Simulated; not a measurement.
# Ca2Ru2N2, a composed functional: a self-consistent calculation at fixed positions

Program: an electronic-structure code (development build), plane waves with its own PAW datasets. The cell is a known structure type with other elements put in, then strained and with its atoms displaced. It was generated, and needn't be a real material.

## Input

Lengths are in Å, energies in eV and positions fractional. Keys for the starting density, mixing and convergence are left out.

```yaml
crystal:
  lattice:
    - [3.615151, -0.008567, 0.052777]
    - [-0.008567, 3.667193, -0.030655]
    - [0.10331, -0.060008, 7.441342]
  atoms:
    - { symbol: Ca, position: [0.975142, 0.957522, 0.254628] }
    - { symbol: Ca, position: [0.051544, 0.949047, 0.777281] }
    - { symbol: Ru, position: [0.557408, 0.493339, 0.978937], spin: 2.0 }
    - { symbol: Ru, position: [0.478971, 0.489054, 0.458763], spin: -2.0 }
    - { symbol: "N", position: [0.037442, 0.533596, 0.018268] }
    - { symbol: "N", position: [0.509618, 0.930398, 0.500876] }
kpoints:
  mp_grid: { grid: [5, 5, 3], shift: [0, 0, 0] }
magnetization:
  spin_polarized: true
scf:
  occupations: { method: fermi_dirac }
hamiltonian:
  pseudopotentials: { kind: paw }
  xc:
    exchange: pbe
    correlation: pbe
    exx: { coeff: 0.213, omega: 0.108 }
basis:
  ecutwfc: 420
```

## Result

- Free energy: -16162.8392 eV per cell, -2693.8065 eV per atom (its zero depends on the PAW datasets)
- Energy extrapolated to zero smearing: -16162.8140 eV per cell
- Valence electrons: 62
- k-points at the start of the run: 38
- Spin: collinear
- Total spin moment of the cell: about 0.4 μB

Electrons near each atom are the smooth valence density's integral over a sphere (radii in Å: Ca 1.40, Ru 1.40, N 1.02). The spheres may overlap, only waves up to 11 Å⁻¹ are summed, and the values aren't ionic charges. The spin moments are the program's own, from other spheres that don't overlap.

| Atom | Electrons | Spin moment, μB |
|---|---|---|
| Ca 1 | 8.62 | 0.01 |
| Ca 2 | 8.56 | 0.01 |
| Ru 3 | 15.81 | -0.01 |
| Ru 4 | 15.88 | 0.17 |
| N 5 | 5.15 | -0.01 |
| N 6 | 5.23 | 0.02 |

Long-wave Fourier components of the smooth valence density, as its integral over the cell times exp(-iG·r), in electrons:

| h k l | d, Å | Re | Im |
|---|---|---|---|
| 0 0 1 | 7.438 | 1.61 | -2.47 |
| 0 0 2 | 3.719 | 15.7 | 10.3 |
| 0 1 0 | 3.667 | -10.4 | 5.07 |
| 1 0 0 | 3.614 | -9.13 | 0.86 |
| 0 1 -1 | 3.310 | -5.74 | -1.80 |
| 1 0 1 | 3.288 | 9.94 | 4.10 |
| 0 1 1 | 3.268 | -6.34 | 1.38 |
| 1 0 -1 | 3.215 | 6.01 | 3.02 |
| 0 1 -2 | 2.633 | -24.5 | 2.11 |
| 1 0 2 | 2.630 | -24.3 | -2.71 |
| 0 1 2 | 2.590 | -24.6 | -5.44 |
| 1 -1 0 | 2.580 | 19.1 | -4.69 |
| 1 1 0 | 2.568 | 19.9 | 1.14 |
| 1 0 -2 | 2.556 | -23.5 | 6.82 |

This state isn't known to be the ground state.
